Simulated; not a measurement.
# K3Si2Al2, a composed functional: a self-consistent calculation at fixed positions

Program: an electronic-structure code (development build), plane waves with its own PAW datasets. The cell is a known structure type with other elements put in, at an estimated volume. It was generated, and needn't be a real material.

## Input

Lengths are in Å, energies in eV and positions fractional. Keys for the starting density, mixing and convergence are left out.

```yaml
crystal:
  lattice:
    - [0.0, 0.0, 5.010323]
    - [4.145523, 0.0, 0.0]
    - [2.072761, 9.648891, -2.505162]
  atoms:
    - { symbol: K, position: [0.0, 0.5, 0.0] }
    - { symbol: Si, position: [0.3665, 0.6335, 0.733] }
    - { symbol: Si, position: [0.6335, 0.3665, 0.267] }
    - { symbol: Al, position: [0.4357, 0.0643, 0.8714] }
    - { symbol: Al, position: [0.5643, 0.9357, 0.1286] }
    - { symbol: K, position: [0.185, 0.815, 0.37] }
    - { symbol: K, position: [0.815, 0.185, 0.63] }
kpoints:
  mp_grid: { grid: [4, 5, 2], shift: [0.0, 0.0, 0.0] }
magnetization:
  spin_polarized: false
scf:
  occupations: { method: fermi_dirac }
  lower_state_search: "off"
hamiltonian:
  pseudopotentials: { kind: paw }
  xc: { exchange: r2scan, correlation: pbesol }
basis:
  ecutwfc: 500
```

## Result

- Free energy: -7004.6818 eV per cell, -1000.6688 eV per atom (its zero depends on the PAW datasets)
- Energy extrapolated to zero smearing: -7004.6246 eV per cell
- Valence electrons: 41
- k-points at the start of the run: 22
- Spin: not polarised

Electrons near each atom are the smooth valence density's integral over a sphere (radii in Å: K 1.40, Si 1.40, Al 1.40). The spheres may overlap, only waves up to 11 Å⁻¹ are summed, and the values aren't ionic charges.

| Atom | Electrons |
|---|---|
| K 1 | 7.88 |
| Si 2 | 3.21 |
| Si 3 | 3.21 |
| Al 4 | 2.15 |
| Al 5 | 2.15 |
| K 6 | 7.86 |
| K 7 | 7.86 |

Long-wave Fourier components of the smooth valence density, as its integral over the cell times exp(-iG·r), in electrons:

| h k l | d, Å | Re | Im |
|---|---|---|---|
| 0 0 1 | 9.649 | -0.26 | 0.00 |
| 1 0 0 | 4.849 | 5.75 | 0.00 |
| 1 0 -1 | 4.849 | 5.75 | 0.00 |
| 0 0 2 | 4.824 | 0.68 | 0.00 |
| 0 1 0 | 4.053 | -2.01 | 0.00 |
| 0 1 1 | 4.053 | -2.01 | 0.00 |
| 1 0 1 | 3.953 | -3.01 | 0.00 |
| 1 0 -2 | 3.953 | -3.02 | 0.00 |
| 0 1 2 | 3.485 | -13.3 | 0.00 |
| 0 1 -1 | 3.485 | -13.3 | 0.00 |
| 0 0 3 | 3.216 | 13.5 | 0.00 |
| 1 1 0 | 3.194 | 6.63 | 0.00 |
| 1 -1 -1 | 3.194 | 6.63 | 0.00 |
| 1 0 -3 | 3.058 | 15.8 | 0.00 |

This state isn't known to be the ground state.
